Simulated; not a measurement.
# EuP2Rh2, a composed functional: a self-consistent calculation at fixed positions

Program: an electronic-structure code (development build), plane waves with its own PAW datasets. The cell is a known structure type with other elements put in, then strained and with its atoms displaced. It was generated, and needn't be a real material.

## Input

Lengths are in Å, energies in eV and positions fractional. Keys for the starting density, mixing and convergence are left out.

```yaml
crystal:
  lattice:
    - [2.003182, 3.56391, 0.029498]
    - [-2.023999, 3.575929, 0.020375]
    - [0.01549, 0.048887, 7.346905]
  atoms:
    - { symbol: Eu, position: [0.054581, 0.96742, 0.986912], spin: 7.0 }
    - { symbol: P, position: [0.338504, 0.320951, 0.247631] }
    - { symbol: P, position: [0.68687, 0.64257, 0.769647] }
    - { symbol: Rh, position: [0.287064, 0.340856, 0.558556], spin: 1.0 }
    - { symbol: Rh, position: [0.722124, 0.689635, 0.384257], spin: 1.0 }
kpoints:
  mp_grid: { grid: [3, 3, 1], shift: [0, 0, 0] }
magnetization:
  spin_polarized: true
scf:
  occupations: { method: cold, width: 0.2885 }
hamiltonian:
  pseudopotentials: { kind: paw }
  xc:
    exchange: pbe
    correlation: pbe
    exx: [{ coeff: 0.271, omega: 0.887 }, { coeff: 0.067 }]
basis:
  ecutwfc: 420
```

## Result

The hybrid ran on the mesh above. Its free energy and density were then corrected to a 5×5×3 mesh, by adding the change that a PBE run showed between the two meshes.

- Free energy: -23092.0636 eV per cell, -4618.4127 eV per atom (its zero depends on the PAW datasets)
- Valence electrons: 61
- k-points at the start of the run: 5
- Spin: collinear
- Total spin moment of the cell: about 8.4 μB

Electrons near each atom are the smooth valence density's integral over a sphere (radii in Å: Eu 1.40, P 1.39, Rh 1.40). The spheres may overlap, only waves up to 11 Å⁻¹ are summed, and the values aren't ionic charges. The spin moments are the program's own, from other spheres that don't overlap.

| Atom | Electrons | Spin moment, μB |
|---|---|---|
| Eu 1 | 14.89 | 6.72 |
| P 2 | 4.73 | 0.00 |
| P 3 | 4.39 | 0.13 |
| Rh 4 | 16.24 | 0.80 |
| Rh 5 | 16.30 | 0.51 |

Long-wave Fourier components of the smooth valence density, as its integral over the cell times exp(-iG·r), in electrons:

| h k l | d, Å | Re | Im |
|---|---|---|---|
| 0 0 1 | 7.346 | -10.6 | -3.52 |
| 0 0 2 | 3.673 | 16.8 | 6.43 |
| 1 1 0 | 3.570 | -10.1 | 0.67 |
| 0 1 0 | 3.517 | -2.61 | 3.09 |
| 1 0 0 | 3.499 | 3.41 | -3.34 |
| 1 1 1 | 3.228 | 21.3 | -0.22 |
| 1 1 -1 | 3.194 | 27.6 | -9.30 |
| 0 1 1 | 3.175 | 25.3 | 4.33 |
| 1 0 1 | 3.172 | 21.3 | 0.15 |
| 0 1 -1 | 3.168 | 11.6 | 2.21 |
| 1 0 -1 | 3.146 | 5.08 | -2.67 |
| 1 1 2 | 2.578 | 13.5 | 0.96 |
| 1 0 2 | 2.547 | -7.79 | -7.42 |
| 0 1 2 | 2.544 | -8.95 | -1.82 |

This state isn't known to be the ground state.
